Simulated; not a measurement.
# Mn2V2As2, PBE with spin-orbit coupling: a self-consistent calculation at fixed positions

Program: an electronic-structure code (development build), plane waves with its own PAW datasets. The cell is strained, with displaced atoms. It was generated, and needn't be a real material.

## Input

Lengths are in Å, energies in eV and positions fractional. Keys for the starting density, mixing and convergence are left out.

```yaml
crystal:
  lattice:
    - [3.659089, -0.008685, -0.010855]
    - [-0.008685, 3.754371, -0.027706]
    - [-0.018907, -0.048258, 6.615686]
  atoms:
    - { symbol: Mn, position: [0.990465, 0.517874, 0.355006] }
    - { symbol: Mn, position: [0.494267, 0.997916, 0.647971] }
    - { symbol: V, position: [0.004297, 0.004209, 0.003917] }
    - { symbol: V, position: [0.499221, 0.488608, 0.995653] }
    - { symbol: As, position: [0.010404, 0.500517, 0.729532] }
    - { symbol: As, position: [0.505568, 0.000731, 0.271622] }
kpoints:
  mp_grid: { grid: [5, 5, 3], shift: [0.5, 0.0, 0.5] }
magnetization:
  noncollinear: true
  spin_orbit: true
scf:
  occupations: { method: fermi_dirac }
hamiltonian:
  pseudopotentials: { kind: paw_fr }
  xc: pbe
basis:
  ecutwfc: 420
```

## Result

- Free energy: -23335.6374 eV per cell, -3889.2729 eV per atom (its zero depends on the PAW datasets)
- Energy extrapolated to zero smearing: -23335.5037 eV per cell
- Valence electrons: 86
- k-points at the start of the run: 38
- Spin: spinor wavefunctions, with every site's spin moment under 0.01 μB

Electrons near each atom are the smooth valence density's integral over a sphere (radii in Å: Mn 1.40, V 1.40, As 1.40). The spheres may overlap, only waves up to 11 Å⁻¹ are summed, and the values aren't ionic charges.

| Atom | Electrons |
|---|---|
| Mn 1 | 14.35 |
| Mn 2 | 14.36 |
| V 3 | 12.40 |
| V 4 | 12.41 |
| As 5 | 14.39 |
| As 6 | 14.38 |

Long-wave Fourier components of the smooth valence density, as its integral over the cell times exp(-iG·r), in electrons:

| h k l | d, Å | Re | Im |
|---|---|---|---|
| 0 0 1 | 6.615 | 3.14 | 0.20 |
| 0 1 0 | 3.754 | 0.10 | 0.51 |
| 1 0 0 | 3.659 | -0.03 | -0.37 |
| 0 0 2 | 3.308 | -8.61 | 0.31 |
| 0 1 -1 | 3.286 | -0.73 | 2.35 |
| 0 1 1 | 3.244 | 0.86 | -5.76 |
| 1 0 -1 | 3.210 | -1.96 | -3.43 |
| 1 0 1 | 3.194 | 1.79 | 2.58 |
| 1 -1 0 | 2.627 | -22.2 | -1.53 |
| 1 1 0 | 2.614 | -22.2 | 1.19 |
| 0 1 -2 | 2.500 | 0.56 | 12.7 |
| 0 1 2 | 2.464 | -1.13 | -14.5 |
| 1 0 -2 | 2.461 | 1.39 | -12.1 |
| 1 0 2 | 2.446 | -0.77 | 12.0 |

A later search on this cell and these settings reached a state 262 meV per atom lower, so the state above isn't the ground state.
